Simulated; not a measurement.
# Ni2Si2U, PBE: a self-consistent calculation at fixed positions

Program: an electronic-structure code (development build), plane waves with its own PAW datasets. The cell matches entry 1537975 of the Crystallography Open Database, at 1.031 times its volume per atom.

## Input

Lengths are in Å, energies in eV and positions fractional. Keys for the starting density, mixing and convergence are left out.

```yaml
crystal:
  lattice:
    - [-2.00534753, 2.00534753, 4.81041938]
    - [2.00534753, -2.00534753, 4.81041938]
    - [2.00534753, 2.00534753, -4.81041938]
  atoms:
    - { symbol: Ni, position: [0.75, 0.25, 0.5] }
    - { symbol: Ni, position: [0.25, 0.75, 0.5] }
    - { symbol: Si, position: [0.372, 0.372, 0.0] }
    - { symbol: Si, position: [0.628, 0.628, 0.0] }
    - { symbol: U, position: [0.0, 0.0, 0.0] }
kpoints:
  mp_grid: { grid: [5, 5, 6], shift: [0.5, 0.5, 0.0] }
magnetization:
  spin_polarized: true
scf:
  occupations: { method: fermi_dirac, width: 0.0128 }
hamiltonian:
  pseudopotentials: { kind: paw }
  xc: pbe
basis:
  ecutwfc: 420
```

## Result

- Free energy: -27044.5136 eV per cell, -5408.9027 eV per atom (its zero depends on the PAW datasets)
- Energy extrapolated to zero smearing: -27044.5115 eV per cell
- Valence electrons: 58
- k-points at the start of the run: 48
- Spin: collinear
- Total spin moment of the cell: about 1.9 μB

Electrons near each atom are the smooth valence density's integral over a sphere (radii in Å: Ni 1.38, Si 1.40, U 1.40). The spheres may overlap, only waves up to 11 Å⁻¹ are summed, and the values aren't ionic charges. The spin moments are the program's own, from other spheres that don't overlap.

| Atom | Electrons | Spin moment, μB |
|---|---|---|
| Ni 1 | 17.95 | -0.05 |
| Ni 2 | 17.95 | -0.05 |
| Si 3 | 3.74 | -0.02 |
| Si 4 | 3.74 | -0.02 |
| U 5 | 10.84 | 1.79 |

Long-wave Fourier components of the smooth valence density, as the integral over the cell of the density times exp(-iG·r), in electrons:

| h k l | d, Å | Re | Im |
|---|---|---|---|
| 1 1 -1 | 4.810 | -22.7 | 0.00 |
| 0 1 0 | 3.702 | 4.87 | 0.00 |
| 0 1 -1 | 3.702 | 4.87 | 0.00 |
| 1 0 0 | 3.702 | 4.87 | 0.00 |
| 1 0 -1 | 3.702 | 4.87 | 0.00 |
| 0 0 1 | 2.836 | -19.9 | 0.00 |
| 1 -1 0 | 2.836 | -19.9 | 0.00 |
| 2 1 -2 | 2.505 | 4.61 | 0.00 |
| 1 2 -2 | 2.505 | 4.61 | 0.00 |
| 1 2 -1 | 2.505 | 4.61 | 0.00 |
| 2 1 -1 | 2.505 | 4.61 | 0.00 |
| 0 2 -1 | 2.443 | 27.8 | 0.00 |
| 1 1 0 | 2.443 | 27.8 | 0.00 |
| 1 1 -2 | 2.443 | 27.8 | 0.00 |

This state isn't known to be the ground state. An open f shell has many self-consistent states, and a run often ends in a higher one.
